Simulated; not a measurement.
# Si4Ca2Cu4, a composed functional: a self-consistent calculation at fixed positions

Program: an electronic-structure code (development build), plane waves with its own PAW datasets. The cell is a slab in vacuum. It was generated, and needn't be a real material.

## Input

Lengths are in Å, energies in eV and positions fractional. Keys for the starting density, mixing and convergence are left out.

```yaml
crystal:
  lattice:
    - [4.136134, 0.0, 0.0]
    - [2.111115, -5.591726, 0.0]
    - [0.0, 0.0, 23.55114781]
  atoms:
    - { symbol: Si, position: [0.365445, 0.299259, 0.3816944] }
    - { symbol: Si, position: [0.245211, 0.548291, 0.53963868] }
    - { symbol: Si, position: [0.533196, 0.89881, 0.42122597] }
    - { symbol: Si, position: [0.450919, 0.141711, 0.57772305] }
    - { symbol: Ca, position: [0.917328, 0.213842, 0.48380922] }
    - { symbol: Ca, position: [0.8174, 0.466301, 0.63908341] }
    - { symbol: Cu, position: [0.743647, 0.531921, 0.36091659] }
    - { symbol: Cu, position: [0.634386, 0.773367, 0.52116899] }
    - { symbol: Cu, position: [0.190823, 0.647311, 0.44270757] }
    - { symbol: Cu, position: [0.066701, 0.91349, 0.59796765] }
kpoints:
  mp_grid: { grid: [5, 3, 1], shift: [0.0, 0.5, 0.0] }
magnetization:
  spin_polarized: false
scf:
  occupations: { method: fermi_dirac }
  lower_state_search: "off"
hamiltonian:
  pseudopotentials: { kind: paw }
  xc: { exchange: { rpw86: 0.56, b88: 0.44 }, correlation: pbe }
efield:
  axis: 3
  dipole_correction: true
basis:
  ecutwfc: 420
```

## Result

- Free energy: -32813.3250 eV per cell, -3281.3325 eV per atom (its zero depends on the PAW datasets)
- Energy extrapolated to zero smearing: -32813.2342 eV per cell
- Valence electrons: 112
- k-points at the start of the run: 8
- Spin: not polarised

Electrons near each atom are the smooth valence density's integral over a sphere (radii in Å: Si 1.40, Ca 1.40, Cu 1.40). The spheres may overlap, only waves up to 11 Å⁻¹ are summed, and the values aren't ionic charges.

| Atom | Electrons |
|---|---|
| Si 1 | 3.21 |
| Si 2 | 3.48 |
| Si 3 | 3.31 |
| Si 4 | 3.38 |
| Ca 5 | 8.49 |
| Ca 6 | 8.36 |
| Cu 7 | 18.32 |
| Cu 8 | 18.66 |
| Cu 9 | 18.63 |
| Cu 10 | 18.49 |

Long-wave Fourier components of the smooth valence density, as its integral over the cell times exp(-iG·r), in electrons:

| h k l | d, Å | Re | Im |
|---|---|---|---|
| 0 0 1 | 23.551 | -93.8 | -2.92 |
| 0 0 2 | 11.776 | 50.3 | 2.63 |
| 0 0 3 | 7.850 | -6.46 | 1.05 |
| 0 0 4 | 5.888 | -16.5 | -4.65 |
| 0 1 0 | 5.592 | -15.4 | 31.7 |
| 0 1 1 | 5.441 | 9.16 | -9.80 |
| 0 1 -1 | 5.441 | 8.51 | -48.3 |
| 0 1 2 | 5.051 | 5.36 | -7.24 |
| 0 1 -2 | 5.051 | 4.93 | 51.3 |
| 0 0 5 | 4.710 | 14.3 | 3.82 |
| 0 1 3 | 4.554 | -16.2 | 13.6 |
| 0 1 -3 | 4.554 | -12.9 | -38.9 |
| 0 1 4 | 4.055 | 14.2 | -10.4 |
| 0 1 -4 | 4.055 | 8.05 | 17.4 |

This state isn't known to be the ground state.
